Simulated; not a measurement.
# Hf2Hg4, PBEsol with spin-orbit coupling: a self-consistent calculation at fixed positions

Program: an electronic-structure code (development build), plane waves with its own PAW datasets. The cell is a known structure type with other elements put in, at an estimated volume. It was generated, and needn't be a real material.

## Input

Lengths are in Å, energies in eV and positions fractional. Keys for the starting density, mixing and convergence are left out.

```yaml
crystal:
  lattice:
    - [0.0, 4.219603, 4.219603]
    - [4.219603, 0.0, 4.219603]
    - [4.219603, 4.219603, 0.0]
  atoms:
    - { symbol: Hf, position: [0.0, 0.0, 0.0] }
    - { symbol: Hf, position: [0.25, 0.25, 0.25] }
    - { symbol: Hg, position: [0.625, 0.625, 0.625] }
    - { symbol: Hg, position: [0.125, 0.625, 0.625] }
    - { symbol: Hg, position: [0.625, 0.625, 0.125] }
    - { symbol: Hg, position: [0.625, 0.125, 0.625] }
kpoints:
  mp_grid: { grid: [4, 4, 4], shift: [0.0, 0.0, 0.0] }
magnetization:
  noncollinear: true
  spin_orbit: true
scf:
  occupations: { method: fermi_dirac }
hamiltonian:
  pseudopotentials: { kind: paw_fr }
  xc: pbesol
basis:
  ecutwfc: 420
```

## Result

- Free energy: -86061.8973 eV per cell, -14343.6496 eV per atom (its zero depends on the PAW datasets)
- Energy extrapolated to zero smearing: -86061.7857 eV per cell
- Valence electrons: 132
- k-points at the start of the run: 8
- Spin: spinor wavefunctions, with every site's spin moment under 0.01 μB

Electrons near each atom are the smooth valence density's integral over a sphere (radii in Å: Hf 1.40, Hg 1.40). The spheres may overlap, only waves up to 11 Å⁻¹ are summed, and the values aren't ionic charges.

| Atom | Electrons |
|---|---|
| Hf 1 | 23.54 |
| Hf 2 | 23.54 |
| Hg 3 | 18.57 |
| Hg 4 | 18.57 |
| Hg 5 | 18.57 |
| Hg 6 | 18.57 |

Long-wave Fourier components of the smooth valence density, as its integral over the cell times exp(-iG·r), in electrons:

| h k l | d, Å | Re | Im |
|---|---|---|---|
| 0 0 1 | 4.872 | -1.58 | 1.58 |
| 0 1 0 | 4.872 | -1.58 | 1.58 |
| 1 0 0 | 4.872 | -1.58 | 1.58 |
| 1 1 1 | 4.872 | -1.58 | -1.58 |
| 0 1 -1 | 2.984 | 34.3 | 0.00 |
| 1 0 -1 | 2.984 | 34.3 | 0.00 |
| 1 1 2 | 2.984 | 34.3 | 0.00 |
| 1 2 1 | 2.984 | 34.3 | 0.00 |
| 1 -1 0 | 2.984 | 34.3 | 0.00 |
| 2 1 1 | 2.984 | 34.3 | 0.00 |
| 0 1 2 | 2.545 | 30.3 | 30.3 |
| 0 2 1 | 2.545 | 30.3 | 30.3 |
| 1 0 2 | 2.545 | 30.3 | 30.3 |
| 1 1 -1 | 2.545 | 30.3 | -30.3 |

This state isn't known to be the ground state.
